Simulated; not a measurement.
# CaCuCl3, PBEsol with spin-orbit coupling: a self-consistent calculation at fixed positions

Program: an electronic-structure code (development build), plane waves with its own PAW datasets. The cell is a known structure type with other elements put in, at an estimated volume. It was generated, and needn't be a real material.

## Input

Lengths are in Å, energies in eV and positions fractional. Keys for the starting density, mixing and convergence are left out.

```yaml
crystal:
  lattice:
    - [4.748175, 0.0, 0.0]
    - [0.0, 4.748175, 0.0]
    - [0.0, 0.0, 4.748175]
  atoms:
    - { symbol: Ca, position: [0.0, 0.0, 0.0] }
    - { symbol: Cu, position: [0.5, 0.5, 0.5], spin: 1, spin_axis: [0.0, 0.0, 1.0] }
    - { symbol: Cl, position: [0.0, 0.5, 0.5] }
    - { symbol: Cl, position: [0.5, 0.0, 0.5] }
    - { symbol: Cl, position: [0.5, 0.5, 0.0] }
kpoints:
  mp_grid: { grid: [4, 4, 4], shift: [0.5, 0.5, 0.5] }
magnetization:
  noncollinear: true
  spin_orbit: true
scf:
  occupations: { method: gaussian, width: 0.2001 }
hamiltonian:
  pseudopotentials: { kind: paw_fr }
  xc: pbesol
basis:
  ecutwfc: 420
```

## Result

- Free energy: -11571.4849 eV per cell, -2314.2970 eV per atom (its zero depends on the PAW datasets)
- Energy extrapolated to zero smearing: -11571.4810 eV per cell
- Valence electrons: 50
- k-points at the start of the run: 6
- Spin: spinor wavefunctions, with every site's spin moment under 0.01 μB

Electrons near each atom are the smooth valence density's integral over a sphere (radii in Å: Ca 1.40, Cu 1.40, Cl 1.28). The spheres may overlap, only waves up to 11 Å⁻¹ are summed, and the values aren't ionic charges.

| Atom | Electrons |
|---|---|
| Ca 1 | 8.08 |
| Cu 2 | 18.81 |
| Cl 3 | 6.27 |
| Cl 4 | 6.27 |
| Cl 5 | 6.27 |

Long-wave Fourier components of the smooth valence density, as its integral over the cell times exp(-iG·r), in electrons:

| h k l | d, Å | Re | Im |
|---|---|---|---|
| 0 0 1 | 4.748 | -15.0 | 0.00 |
| 0 1 0 | 4.748 | -15.0 | 0.00 |
| 1 0 0 | 4.748 | -15.0 | 0.00 |
| 0 1 1 | 3.357 | 17.2 | 0.00 |
| 0 1 -1 | 3.357 | 17.2 | 0.00 |
| 1 0 1 | 3.357 | 17.2 | 0.00 |
| 1 0 -1 | 3.357 | 17.2 | 0.00 |
| 1 1 0 | 3.357 | 17.2 | 0.00 |
| 1 -1 0 | 3.357 | 17.2 | 0.00 |
| 1 1 1 | 2.741 | 0.28 | 0.00 |
| 1 1 -1 | 2.741 | 0.28 | 0.00 |
| 1 -1 1 | 2.741 | 0.28 | 0.00 |
| 1 -1 -1 | 2.741 | 0.28 | 0.00 |
| 0 0 2 | 2.374 | 24.2 | 0.00 |

This state isn't known to be the ground state.
